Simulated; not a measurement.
# Zn4Pr, PBE: a self-consistent calculation at fixed positions

Program: an electronic-structure code (development build), plane waves with its own PAW datasets. The cell is a known structure type with other elements put in, then strained and with its atoms displaced. It was generated, and needn't be a real material.

## Input

Lengths are in Å, energies in eV and positions fractional. Keys for the starting density, mixing and convergence are left out.

```yaml
crystal:
  lattice:
    - [0.021242, 4.246225, -0.019695]
    - [4.258359, 0.021242, 0.009218]
    - [2.128548, 2.157774, -5.188103]
  atoms:
    - { symbol: Zn, position: [0.402093, 0.399455, 0.211145] }
    - { symbol: Zn, position: [0.642123, 0.630079, 0.749284] }
    - { symbol: Zn, position: [0.704551, 0.233867, 0.530164] }
    - { symbol: Zn, position: [0.22361, 0.751937, 0.522384] }
    - { symbol: Pr, position: [0.99067, 0.986238, 0.025955] }
kpoints:
  mp_grid: { grid: [5, 5, 4], shift: [0.0, 0.0, 0.0] }
magnetization:
  spin_polarized: false
scf:
  occupations: { method: fermi_dirac }
  lower_state_search: "off"
hamiltonian:
  pseudopotentials: { kind: paw }
  xc: pbe
basis:
  ecutwfc: 420
```

## Result

- Free energy: -20211.3145 eV per cell, -4042.2629 eV per atom (its zero depends on the PAW datasets)
- Energy extrapolated to zero smearing: -20211.0638 eV per cell
- Valence electrons: 61
- k-points at the start of the run: 51
- Spin: not polarised

Electrons near each atom are the smooth valence density's integral over a sphere (radii in Å: Zn 1.40, Pr 1.40). The spheres may overlap, only waves up to 11 Å⁻¹ are summed, and the values aren't ionic charges.

| Atom | Electrons |
|---|---|
| Zn 1 | 11.43 |
| Zn 2 | 11.62 |
| Zn 3 | 11.35 |
| Zn 4 | 11.38 |
| Pr 5 | 10.34 |

Long-wave Fourier components of the smooth valence density, as its integral over the cell times exp(-iG·r), in electrons:

| h k l | d, Å | Re | Im |
|---|---|---|---|
| 0 0 1 | 5.183 | -8.82 | 2.22 |
| 0 1 0 | 3.945 | -5.64 | 2.07 |
| 1 0 1 | 3.942 | -6.48 | -0.56 |
| 0 1 1 | 3.933 | -7.38 | -0.98 |
| 1 0 0 | 3.916 | -7.39 | 2.15 |
| 1 1 1 | 3.022 | 5.58 | -3.71 |
| 1 -1 0 | 2.992 | 5.68 | -3.99 |
| 1 0 2 | 2.692 | 12.9 | -0.29 |
| 0 1 -1 | 2.689 | 12.1 | -1.05 |
| 0 1 2 | 2.677 | 13.5 | 0.26 |
| 1 0 -1 | 2.668 | 14.7 | -0.92 |
| 1 1 2 | 2.615 | 22.1 | -1.69 |
| 1 1 0 | 2.607 | 20.6 | 4.44 |
| 1 -1 1 | 2.602 | 22.1 | -0.41 |

This state isn't known to be the ground state.
